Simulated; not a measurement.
# Ce2Ir4Si4, r2SCAN: a self-consistent calculation at fixed positions

Program: an electronic-structure code (development build), plane waves with its own PAW datasets. The cell is a known structure type with other elements put in, at an estimated volume. It was generated, and needn't be a real material.

## Input

Lengths are in Å, energies in eV and positions fractional. Keys for the starting density, mixing and convergence are left out.

```yaml
crystal:
  lattice:
    - [4.17776246, 0.0, 0.0]
    - [0.0, 4.17776246, 0.0]
    - [0.0, 0.0, 10.02724487]
  atoms:
    - { symbol: Ce, position: [0.25, 0.25, 0.7474] }
    - { symbol: Ce, position: [0.75, 0.75, 0.2526] }
    - { symbol: Ir, position: [0.25, 0.25, 0.3724] }
    - { symbol: Ir, position: [0.75, 0.75, 0.6276] }
    - { symbol: Si, position: [0.75, 0.25, 0.5] }
    - { symbol: Si, position: [0.25, 0.75, 0.5] }
    - { symbol: Si, position: [0.25, 0.25, 0.1328] }
    - { symbol: Si, position: [0.75, 0.75, 0.8672] }
    - { symbol: Ir, position: [0.75, 0.25, 0.0] }
    - { symbol: Ir, position: [0.25, 0.75, 0.0] }
kpoints:
  mp_grid: { grid: [4, 4, 2], shift: [0.0, 0.0, 0.5] }
magnetization:
  spin_polarized: true
scf:
  occupations: { method: fermi_dirac }
hamiltonian:
  pseudopotentials: { kind: paw }
  xc: r2scan
basis:
  ecutwfc: 500
```

## Result

- Free energy: -63541.7809 eV per cell, -6354.1781 eV per atom (its zero depends on the PAW datasets)
- Energy extrapolated to zero smearing: -63541.6671 eV per cell
- Valence electrons: 108
- k-points at the start of the run: 6
- Spin: collinear
- Total spin moment of the cell: about 1.6 μB

Electrons near each atom are the smooth valence density's integral over a sphere (radii in Å: Ce 1.40, Ir 1.40, Si 1.40). The spheres may overlap, only waves up to 11 Å⁻¹ are summed, and the values aren't ionic charges. The spin moments are the program's own, from other spheres that don't overlap.

| Atom | Electrons | Spin moment, μB |
|---|---|---|
| Ce 1 | 9.30 | 0.71 |
| Ce 2 | 9.30 | 0.71 |
| Ir 3 | 16.36 | 0.00 |
| Ir 4 | 16.36 | 0.00 |
| Si 5 | 3.76 | 0.00 |
| Si 6 | 3.76 | 0.00 |
| Si 7 | 3.89 | 0.00 |
| Si 8 | 3.89 | 0.00 |
| Ir 9 | 16.13 | -0.01 |
| Ir 10 | 16.13 | -0.01 |

Long-wave Fourier components of the smooth valence density, as its integral over the cell times exp(-iG·r), in electrons:

| h k l | d, Å | Re | Im |
|---|---|---|---|
| 0 0 1 | 10.027 | 7.12 | 0.00 |
| 0 0 2 | 5.014 | 15.0 | 0.00 |
| 0 1 1 | 3.856 | -7.47 | 0.00 |
| 0 1 -1 | 3.856 | 7.47 | 0.00 |
| 1 0 1 | 3.856 | -7.47 | 0.00 |
| 1 0 -1 | 3.856 | 7.47 | 0.00 |
| 0 0 3 | 3.342 | 33.8 | 0.00 |
| 0 1 2 | 3.209 | 18.5 | 0.00 |
| 0 1 -2 | 3.209 | -18.5 | 0.00 |
| 1 0 2 | 3.209 | 18.5 | 0.00 |
| 1 0 -2 | 3.209 | -18.5 | 0.00 |
| 1 1 0 | 2.954 | -8.77 | 0.00 |
| 1 -1 0 | 2.954 | 8.77 | 0.00 |
| 1 1 1 | 2.834 | 29.1 | 0.00 |

This state isn't known to be the ground state. An open f shell has many self-consistent states, and a run often ends in a higher one.
